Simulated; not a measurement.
# S2ScK, PBE: a self-consistent calculation at fixed positions

Program: an electronic-structure code (development build), plane waves with its own PAW datasets. The cell is a known structure type with other elements put in, at an estimated volume. It was generated, and needn't be a real material.

## Input

Lengths are in Å, energies in eV and positions fractional. Keys for the starting density, mixing and convergence are left out.

```yaml
crystal:
  lattice:
    - [0.0, 3.772621, 0.0]
    - [3.267498, -1.886311, 0.0]
    - [-1.087601, 1.886311, -7.336623]
  atoms:
    - { symbol: S, position: [0.77273, 0.72715, 0.18169] }
    - { symbol: S, position: [0.22727, 0.27285, 0.81831] }
    - { symbol: Sc, position: [0.5, 0.0, 0.0] }
    - { symbol: K, position: [0.0, 0.5, 0.5] }
kpoints:
  mp_grid: { grid: [6, 6, 3], shift: [0.5, 0.5, 0.0] }
magnetization:
  spin_polarized: false
scf:
  occupations: { method: gaussian, width: 0.0375 }
  lower_state_search: "off"
hamiltonian:
  pseudopotentials: { kind: paw }
  xc: pbe
basis:
  ecutwfc: 420
```

## Result

- Free energy: -5484.7055 eV per cell, -1371.1764 eV per atom (its zero depends on the PAW datasets)
- Energy extrapolated to zero smearing: -5484.7055 eV per cell
- Valence electrons: 32
- k-points at the start of the run: 54
- Spin: not polarised

Electrons near each atom are the smooth valence density's integral over a sphere (radii in Å: S 1.32, Sc 1.40, K 1.40). The spheres may overlap, only waves up to 11 Å⁻¹ are summed, and the values aren't ionic charges.

| Atom | Electrons |
|---|---|
| S 1 | 5.44 |
| S 2 | 5.44 |
| Sc 3 | 9.64 |
| K 4 | 7.86 |

Long-wave Fourier components of the smooth valence density, as its integral over the cell times exp(-iG·r), in electrons:

| h k l | d, Å | Re | Im |
|---|---|---|---|
| 0 0 1 | 7.337 | 6.31 | 0.00 |
| 0 0 2 | 3.668 | 8.39 | 0.00 |
| 0 1 0 | 3.232 | 0.37 | 0.00 |
| 1 -1 1 | 3.232 | -0.37 | 0.00 |
| 1 0 0 | 3.232 | -0.37 | 0.00 |
| 1 0 1 | 3.132 | -6.19 | 0.00 |
| 1 -1 0 | 3.132 | -6.19 | 0.00 |
| 0 1 -1 | 3.132 | 6.19 | 0.00 |
| 0 1 1 | 2.810 | 14.7 | 0.00 |
| 1 0 -1 | 2.809 | -14.7 | 0.00 |
| 1 -1 2 | 2.809 | -14.7 | 0.00 |
| 1 0 2 | 2.624 | 1.52 | 0.00 |
| 1 -1 -1 | 2.624 | 1.52 | 0.00 |
| 0 1 -2 | 2.623 | -1.51 | 0.00 |

This state isn't known to be the ground state.
